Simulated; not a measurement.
# LuBiCs2Cl6, a composed functional: a self-consistent calculation at fixed positions

Program: an electronic-structure code (development build), plane waves with its own PAW datasets. The cell is a known structure type with other elements put in, then strained and with its atoms displaced. It was generated, and needn't be a real material.

## Input

Lengths are in Å, energies in eV and positions fractional. Keys for the starting density, mixing and convergence are left out.

```yaml
crystal:
  lattice:
    - [0.231747, 5.693228, 5.349709]
    - [5.581576, 0.07339, 5.508066]
    - [5.602639, 5.872649, 0.052326]
  atoms:
    - { symbol: Lu, position: [0.985053, 0.973677, 0.022684] }
    - { symbol: Bi, position: [0.495358, 0.449776, 0.531525] }
    - { symbol: Cs, position: [0.265852, 0.308419, 0.199607] }
    - { symbol: Cs, position: [0.743049, 0.762275, 0.765061] }
    - { symbol: Cl, position: [0.791909, 0.259124, 0.281111] }
    - { symbol: Cl, position: [0.292061, 0.773173, 0.229496] }
    - { symbol: Cl, position: [0.256107, 0.768046, 0.72302] }
    - { symbol: Cl, position: [0.741106, 0.213906, 0.750845] }
    - { symbol: Cl, position: [0.236022, 0.194946, 0.775559] }
    - { symbol: Cl, position: [0.691765, 0.724308, 0.280781] }
kpoints:
  mp_grid: { grid: [3, 3, 3], shift: [0.0, 0.0, 0.0] }
magnetization:
  spin_polarized: false
scf:
  occupations: { method: fermi_dirac, width: 0.0457 }
  lower_state_search: "off"
hamiltonian:
  pseudopotentials: { kind: paw }
  xc: { exchange: { rpw86: 0.28, pbe: 0.72 }, correlation: pbe }
basis:
  ecutwfc: 420
```

## Result

- Free energy: -45061.0634 eV per cell, -4506.1063 eV per atom (its zero depends on the PAW datasets)
- Energy extrapolated to zero smearing: -45061.0472 eV per cell
- Valence electrons: 100
- k-points at the start of the run: 14
- Spin: not polarised

Electrons near each atom are the smooth valence density's integral over a sphere (radii in Å: Lu 1.40, Bi 1.40, Cs 1.40, Cl 1.28). The spheres may overlap, only waves up to 11 Å⁻¹ are summed, and the values aren't ionic charges.

| Atom | Electrons |
|---|---|
| Lu 1 | 22.65 |
| Bi 2 | 12.81 |
| Cs 3 | 6.67 |
| Cs 4 | 6.67 |
| Cl 5 | 6.26 |
| Cl 6 | 6.18 |
| Cl 7 | 6.21 |
| Cl 8 | 6.22 |
| Cl 9 | 6.26 |
| Cl 10 | 6.24 |

Long-wave Fourier components of the smooth valence density, as its integral over the cell times exp(-iG·r), in electrons:

| h k l | d, Å | Re | Im |
|---|---|---|---|
| 1 1 1 | 6.529 | 3.00 | 1.43 |
| 0 0 1 | 6.437 | 11.0 | -0.25 |
| 0 1 0 | 6.421 | 11.9 | 0.62 |
| 1 0 0 | 6.173 | 6.49 | 1.27 |
| 1 0 1 | 5.741 | 32.2 | -4.84 |
| 0 1 1 | 5.469 | 32.8 | 6.43 |
| 1 1 0 | 5.399 | 32.2 | 3.76 |
| 1 1 2 | 4.053 | 30.6 | 1.68 |
| 0 1 -1 | 3.974 | 26.9 | 3.49 |
| 1 2 1 | 3.920 | 27.7 | 5.01 |
| 2 1 1 | 3.894 | 28.8 | -2.91 |
| 1 -1 0 | 3.873 | 27.9 | -0.70 |
| 1 0 -1 | 3.769 | 27.6 | 1.72 |
| 1 0 2 | 3.477 | 4.46 | -0.13 |

This state isn't known to be the ground state.
